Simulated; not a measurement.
# Zn2Cu2, PBE with spin-orbit coupling: a self-consistent calculation at fixed positions

Program: an electronic-structure code (development build), plane waves with its own PAW datasets. The cell is a known structure type with other elements put in, at an estimated volume. It was generated, and needn't be a real material.

## Input

Lengths are in Å, energies in eV and positions fractional. Keys for the starting density, mixing and convergence are left out.

```yaml
crystal:
  lattice:
    - [4.02774734, 0.0, 0.0]
    - [0.0, 4.02774734, 0.0]
    - [0.0, 0.0, 3.32353824]
  atoms:
    - { symbol: Zn, position: [0.0, 0.5, 0.5] }
    - { symbol: Zn, position: [0.5, 0.0, 0.5] }
    - { symbol: Cu, position: [0.5, 0.5, 0.0], spin: 1, spin_axis: [0.0, 0.0, 1.0] }
    - { symbol: Cu, position: [0.0, 0.0, 0.0], spin: 1, spin_axis: [0.0, 0.0, 1.0] }
kpoints:
  mp_grid: { grid: [5, 5, 5], shift: [0.0, 0.0, 0.5] }
magnetization:
  noncollinear: true
  spin_orbit: true
scf:
  occupations: { method: fermi_dirac }
hamiltonian:
  pseudopotentials: { kind: paw_fr }
  xc: pbe
basis:
  ecutwfc: 420
```

## Result

- Free energy: -19889.6409 eV per cell, -4972.4102 eV per atom (its zero depends on the PAW datasets)
- Energy extrapolated to zero smearing: -19889.6221 eV per cell
- Valence electrons: 62
- k-points at the start of the run: 18
- Spin: spinor wavefunctions, with every site's spin moment under 0.01 μB

Electrons near each atom are the smooth valence density's integral over a sphere (radii in Å: Zn 1.40, Cu 1.40). The spheres may overlap, only waves up to 11 Å⁻¹ are summed, and the values aren't ionic charges.

| Atom | Electrons |
|---|---|
| Zn 1 | 11.42 |
| Zn 2 | 11.42 |
| Cu 3 | 18.60 |
| Cu 4 | 18.60 |

Long-wave Fourier components of the smooth valence density, as its integral over the cell times exp(-iG·r), in electrons:

| h k l | d, Å | Re | Im |
|---|---|---|---|
| 0 0 1 | 3.324 | 12.6 | 0.00 |
| 1 1 0 | 2.848 | 12.0 | 0.00 |
| 1 -1 0 | 2.848 | 12.0 | 0.00 |
| 1 1 1 | 2.163 | 37.6 | 0.00 |
| 1 1 -1 | 2.163 | 37.6 | 0.00 |
| 1 -1 1 | 2.163 | 37.6 | 0.00 |
| 1 -1 -1 | 2.163 | 37.6 | 0.00 |
| 0 2 0 | 2.014 | 35.6 | 0.00 |
| 2 0 0 | 2.014 | 35.6 | 0.00 |
| 0 2 1 | 1.722 | 8.80 | 0.00 |
| 0 2 -1 | 1.722 | 8.80 | 0.00 |
| 2 0 1 | 1.722 | 8.80 | 0.00 |
| 2 0 -1 | 1.722 | 8.80 | 0.00 |
| 0 0 2 | 1.662 | 30.0 | 0.00 |

This state isn't known to be the ground state.
